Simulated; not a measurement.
# NaLi5Sn4, a composed functional: a self-consistent calculation at fixed positions

Program: an electronic-structure code (development build), plane waves with its own PAW datasets. The cell is strained, with displaced atoms. It was generated, and needn't be a real material.

## Input

Lengths are in Å, energies in eV and positions fractional. Keys for the starting density, mixing and convergence are left out.

```yaml
crystal:
  lattice:
    - [4.677744, 0.003094, 0.000404]
    - [-2.336193, 4.058995, 0.00198]
    - [-2.337073, 1.357622, 10.638962]
  atoms:
    - { symbol: Na, position: [0.500156, 0.520513, 0.495942] }
    - { symbol: Li, position: [0.585296, 0.398476, 0.770027] }
    - { symbol: Li, position: [0.937561, 0.075574, 0.814972] }
    - { symbol: Sn, position: [0.76754, 0.230079, 0.303142] }
    - { symbol: Sn, position: [0.671802, 0.321149, 0.026114] }
    - { symbol: Li, position: [0.84893, 0.137171, 0.566306] }
    - { symbol: Sn, position: [0.212181, 0.78141, 0.665422] }
    - { symbol: Li, position: [0.039957, 0.940928, 0.177883] }
    - { symbol: Sn, position: [0.328104, 0.694129, 0.94266] }
    - { symbol: Li, position: [0.137557, 0.859344, 0.412687] }
kpoints:
  mp_grid: { grid: [3, 3, 1], shift: [0, 0, 0] }
magnetization:
  spin_polarized: false
scf:
  occupations: { method: fermi_dirac }
hamiltonian:
  pseudopotentials: { kind: paw }
  xc:
    exchange: pbe
    correlation: pbe
    exx: { coeff: 0.47, omega: 0.331 }
basis:
  ecutwfc: 420
```

## Result

The hybrid ran on the mesh above. Its free energy and density were then corrected to a 5×5×2 mesh, by adding the change that a PBE run showed between the two meshes.

- Free energy: -26640.5522 eV per cell, -2664.0552 eV per atom (its zero depends on the PAW datasets)
- Valence electrons: 80
- k-points at the start of the run: 5
- Spin: not polarised

Electrons near each atom are the smooth valence density's integral over a sphere (radii in Å: Na 1.40, Li 1.40, Sn 1.40). The spheres may overlap, only waves up to 11 Å⁻¹ are summed, and the values aren't ionic charges.

| Atom | Electrons |
|---|---|
| Na 1 | 8.36 |
| Li 2 | 2.74 |
| Li 3 | 2.63 |
| Sn 4 | 12.22 |
| Sn 5 | 12.33 |
| Li 6 | 2.75 |
| Sn 7 | 12.35 |
| Li 8 | 2.55 |
| Sn 9 | 12.30 |
| Li 10 | 2.77 |

Long-wave Fourier components of the smooth valence density, as its integral over the cell times exp(-iG·r), in electrons:

| h k l | d, Å | Re | Im |
|---|---|---|---|
| 0 0 1 | 10.638 | 3.40 | 3.70 |
| 0 0 2 | 5.319 | 9.80 | 2.12 |
| 0 1 0 | 4.027 | -6.95 | -0.18 |
| 1 0 0 | 4.024 | -8.53 | 1.66 |
| 1 -1 -1 | 4.019 | -8.75 | -1.06 |
| 0 1 1 | 3.936 | -20.7 | -4.59 |
| 1 0 -1 | 3.930 | -22.5 | 3.91 |
| 1 -1 0 | 3.926 | -20.9 | -3.16 |
| 0 1 -1 | 3.617 | 14.7 | -1.23 |
| 1 0 1 | 3.616 | 13.6 | 0.37 |
| 1 -1 -2 | 3.613 | 15.5 | 1.34 |
| 0 0 3 | 3.546 | 17.9 | 6.38 |
| 0 1 2 | 3.428 | -9.94 | 0.86 |
| 1 0 -2 | 3.422 | -11.3 | 1.38 |

This state isn't known to be the ground state.
